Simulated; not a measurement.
# TeCu2Eu2O6, PBE: a self-consistent calculation at fixed positions

Program: an electronic-structure code (development build), plane waves with its own PAW datasets. The cell is disordered. It was generated, and needn't be a real material.

## Input

Lengths are in Å, energies in eV and positions fractional. Keys for the starting density, mixing and convergence are left out.

```yaml
crystal:
  lattice:
    - [5.757012, -0.66489, -0.118516]
    - [-0.939038, 5.437579, 0.291596]
    - [0.765955, 0.153681, 5.325058]
  atoms:
    - { symbol: Te, position: [0.95196, 0.261894, 0.183528] }
    - { symbol: Cu, position: [0.255839, 0.569764, 0.418717] }
    - { symbol: Cu, position: [0.701487, 0.354427, 0.830189] }
    - { symbol: Eu, position: [0.081151, 0.814547, 0.969819] }
    - { symbol: Eu, position: [0.430246, 0.118232, 0.418814] }
    - { symbol: O, position: [0.148931, 0.404157, 0.803156] }
    - { symbol: O, position: [0.610461, 0.853944, 0.028186] }
    - { symbol: O, position: [0.332236, 0.316197, 0.008171] }
    - { symbol: O, position: [0.615716, 0.553406, 0.152955] }
    - { symbol: O, position: [0.752794, 0.864426, 0.330476] }
    - { symbol: O, position: [0.013122, 0.156844, 0.625786] }
kpoints:
  mp_grid: { grid: [3, 4, 4], shift: [0.5, 0.5, 0.5] }
magnetization:
  spin_polarized: false
scf:
  occupations: { method: fermi_dirac }
  lower_state_search: "off"
hamiltonian:
  pseudopotentials: { kind: paw }
  xc: pbe
basis:
  ecutwfc: 420
```

## Result

- Free energy: -41139.2149 eV per cell, -3739.9286 eV per atom (its zero depends on the PAW datasets)
- Energy extrapolated to zero smearing: -41138.3680 eV per cell
- Valence electrons: 124
- k-points at the start of the run: 24
- Spin: not polarised

Electrons near each atom are the smooth valence density's integral over a sphere (radii in Å: Te 1.40, Cu 1.40, Eu 1.40, O 0.95). The spheres may overlap, only waves up to 11 Å⁻¹ are summed, and the values aren't ionic charges.

| Atom | Electrons |
|---|---|
| Te 1 | 14.27 |
| Cu 2 | 18.39 |
| Cu 3 | 18.30 |
| Eu 4 | 14.75 |
| Eu 5 | 14.76 |
| O 6 | 5.52 |
| O 7 | 5.38 |
| O 8 | 5.51 |
| O 9 | 5.43 |
| O 10 | 5.43 |
| O 11 | 5.44 |

Long-wave Fourier components of the smooth valence density, as its integral over the cell times exp(-iG·r), in electrons:

| h k l | d, Å | Re | Im |
|---|---|---|---|
| 1 0 0 | 5.505 | 4.17 | -6.32 |
| 0 0 1 | 5.321 | 9.26 | -10.9 |
| 0 1 0 | 5.277 | -13.5 | -18.3 |
| 1 -1 0 | 4.526 | -9.34 | 4.13 |
| 1 0 1 | 4.125 | 3.16 | 22.4 |
| 0 1 1 | 3.936 | 6.95 | -4.08 |
| 1 0 -1 | 3.584 | 17.9 | 14.9 |
| 0 1 -1 | 3.582 | -10.8 | 5.86 |
| 1 -1 1 | 3.507 | 24.3 | -20.3 |
| 1 -1 -1 | 3.391 | -13.2 | -11.3 |
| 1 1 0 | 3.352 | 11.3 | 7.34 |
| 1 1 1 | 3.042 | 14.1 | 0.37 |
| 2 -1 0 | 2.798 | 11.9 | 15.3 |
| 2 0 0 | 2.753 | -10.2 | -11.8 |

This state isn't known to be the ground state.
